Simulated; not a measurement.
# As2Ca2N2, LDA with spin-orbit coupling: a self-consistent calculation at fixed positions

Program: an electronic-structure code (development build), plane waves with its own PAW datasets. The cell is a known structure type with other elements put in, then strained and with its atoms displaced. It was generated, and needn't be a real material.

## Input

Lengths are in Å, energies in eV and positions fractional. Keys for the starting density, mixing and convergence are left out.

```yaml
crystal:
  lattice:
    - [3.53512, 0.029191, 0.074841]
    - [0.029191, 3.548722, 0.007154]
    - [0.158444, 0.015146, 7.551273]
  atoms:
    - { symbol: As, position: [0.992875, 0.501774, 0.068605] }
    - { symbol: As, position: [0.401536, 0.012914, 0.924199] }
    - { symbol: Ca, position: [0.97525, 0.51791, 0.650766] }
    - { symbol: Ca, position: [0.47144, 0.983981, 0.371427] }
    - { symbol: "N", position: [0.069751, 0.519793, 0.30631] }
    - { symbol: "N", position: [0.541036, 0.985699, 0.666984] }
kpoints:
  mp_grid: { grid: [5, 5, 3], shift: [0.5, 0.5, 0.0] }
magnetization:
  noncollinear: true
  spin_orbit: true
scf:
  occupations: { method: gaussian, width: 0.1023 }
hamiltonian:
  pseudopotentials: { kind: paw_fr }
  xc: lda
basis:
  ecutwfc: 420
```

## Result

- Free energy: -13843.6450 eV per cell, -2307.2742 eV per atom (its zero depends on the PAW datasets)
- Energy extrapolated to zero smearing: -13843.6401 eV per cell
- Valence electrons: 60
- k-points at the start of the run: 38
- Spin: spinor wavefunctions, with every site's spin moment under 0.01 μB

Electrons near each atom are the smooth valence density's integral over a sphere (radii in Å: As 1.40, Ca 1.40, N 1.02). The spheres may overlap, only waves up to 11 Å⁻¹ are summed, and the values aren't ionic charges.

| Atom | Electrons |
|---|---|
| As 1 | 14.44 |
| As 2 | 14.28 |
| Ca 3 | 8.70 |
| Ca 4 | 8.75 |
| N 5 | 4.86 |
| N 6 | 4.80 |

Long-wave Fourier components of the smooth valence density, as its integral over the cell times exp(-iG·r), in electrons:

| h k l | d, Å | Re | Im |
|---|---|---|---|
| 0 0 1 | 7.546 | 9.62 | 1.03 |
| 0 0 2 | 3.773 | 6.63 | 0.14 |
| 0 1 0 | 3.548 | 0.03 | 1.44 |
| 1 0 0 | 3.532 | 1.76 | -6.67 |
| 1 0 1 | 3.252 | 2.35 | -10.0 |
| 0 1 1 | 3.215 | -0.95 | 4.80 |
| 0 1 -1 | 3.207 | -1.89 | -8.35 |
| 1 0 -1 | 3.149 | 3.91 | 0.70 |
| 1 0 2 | 2.635 | 7.47 | -20.5 |
| 0 1 2 | 2.589 | 2.17 | 18.2 |
| 0 1 -2 | 2.580 | 0.78 | -20.1 |
| 1 0 -2 | 2.526 | -7.96 | 15.2 |
| 1 1 0 | 2.524 | -31.1 | -4.30 |
| 0 0 3 | 2.515 | 17.9 | 0.07 |

This state isn't known to be the ground state.
